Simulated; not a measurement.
# PdCs2Cl6, PBE: a self-consistent calculation at fixed positions

Program: an electronic-structure code (development build), plane waves with its own PAW datasets. The cell is a known structure type with other elements put in, then strained and with its atoms displaced. It was generated, and needn't be a real material.

## Input

Lengths are in Å, energies in eV and positions fractional. Keys for the starting density, mixing and convergence are left out.

```yaml
crystal:
  lattice:
    - [-3.839624, 3.962196, 3.981799]
    - [4.012382, -3.951504, 4.139426]
    - [3.827654, 3.939533, -3.971399]
  atoms:
    - { symbol: Pd, position: [0.94847, 0.983808, 0.929748] }
    - { symbol: Cs, position: [0.807115, 0.257202, 0.5463] }
    - { symbol: Cs, position: [0.283217, 0.784285, 0.542827] }
    - { symbol: Cl, position: [0.80324, 0.810162, 0.584649] }
    - { symbol: Cl, position: [0.807379, 0.229839, 0.993751] }
    - { symbol: Cl, position: [0.234237, 0.195981, 0.384164] }
    - { symbol: Cl, position: [0.184863, 0.793479, 0.989689] }
    - { symbol: Cl, position: [0.657167, 0.686515, 0.031106] }
    - { symbol: Cl, position: [0.28756, 0.321916, 0.964979] }
kpoints:
  mp_grid: { grid: [3, 3, 3], shift: [0.0, 0.5, 0.0] }
magnetization:
  spin_polarized: false
scf:
  occupations: { method: fermi_dirac }
  lower_state_search: "off"
hamiltonian:
  pseudopotentials: { kind: paw }
  xc: pbe
basis:
  ecutwfc: 420
```

## Result

- Free energy: -24798.7369 eV per cell, -2755.4152 eV per atom (its zero depends on the PAW datasets)
- Energy extrapolated to zero smearing: -24798.6987 eV per cell
- Valence electrons: 78
- k-points at the start of the run: 14
- Spin: not polarised

Electrons near each atom are the smooth valence density's integral over a sphere (radii in Å: Pd 1.40, Cs 1.40, Cl 1.28). The spheres may overlap, only waves up to 11 Å⁻¹ are summed, and the values aren't ionic charges.

| Atom | Electrons |
|---|---|
| Pd 1 | 17.78 |
| Cs 2 | 6.72 |
| Cs 3 | 6.70 |
| Cl 4 | 6.71 |
| Cl 5 | 6.31 |
| Cl 6 | 6.17 |
| Cl 7 | 6.20 |
| Cl 8 | 6.03 |
| Cl 9 | 6.04 |

Long-wave Fourier components of the smooth valence density, as the integral over the cell of the density times exp(-iG·r), in electrons:

| h k l | d, Å | Re | Im |
|---|---|---|---|
| 0 1 0 | 5.761 | 18.2 | 1.25 |
| 1 0 0 | 5.669 | 18.0 | 3.59 |
| 0 1 -1 | 5.654 | 12.1 | -5.60 |
| 1 -1 0 | 5.572 | 16.0 | 5.51 |
| 0 0 1 | 5.555 | 15.4 | 9.88 |
| 1 0 -1 | 5.520 | 16.7 | -3.93 |
| 1 1 -1 | 4.058 | 18.2 | -2.81 |
| 1 -1 1 | 3.951 | 11.7 | 5.26 |
| 1 -1 -1 | 3.917 | 16.5 | 0.86 |
| 1 1 0 | 3.328 | 13.7 | 2.00 |
| 0 2 -1 | 3.325 | 15.9 | -2.20 |
| 1 -2 0 | 3.269 | 5.45 | -0.44 |
| 0 1 1 | 3.265 | 3.17 | 6.05 |
| 1 -2 1 | 3.259 | 2.97 | 3.64 |

This state isn't known to be the ground state.
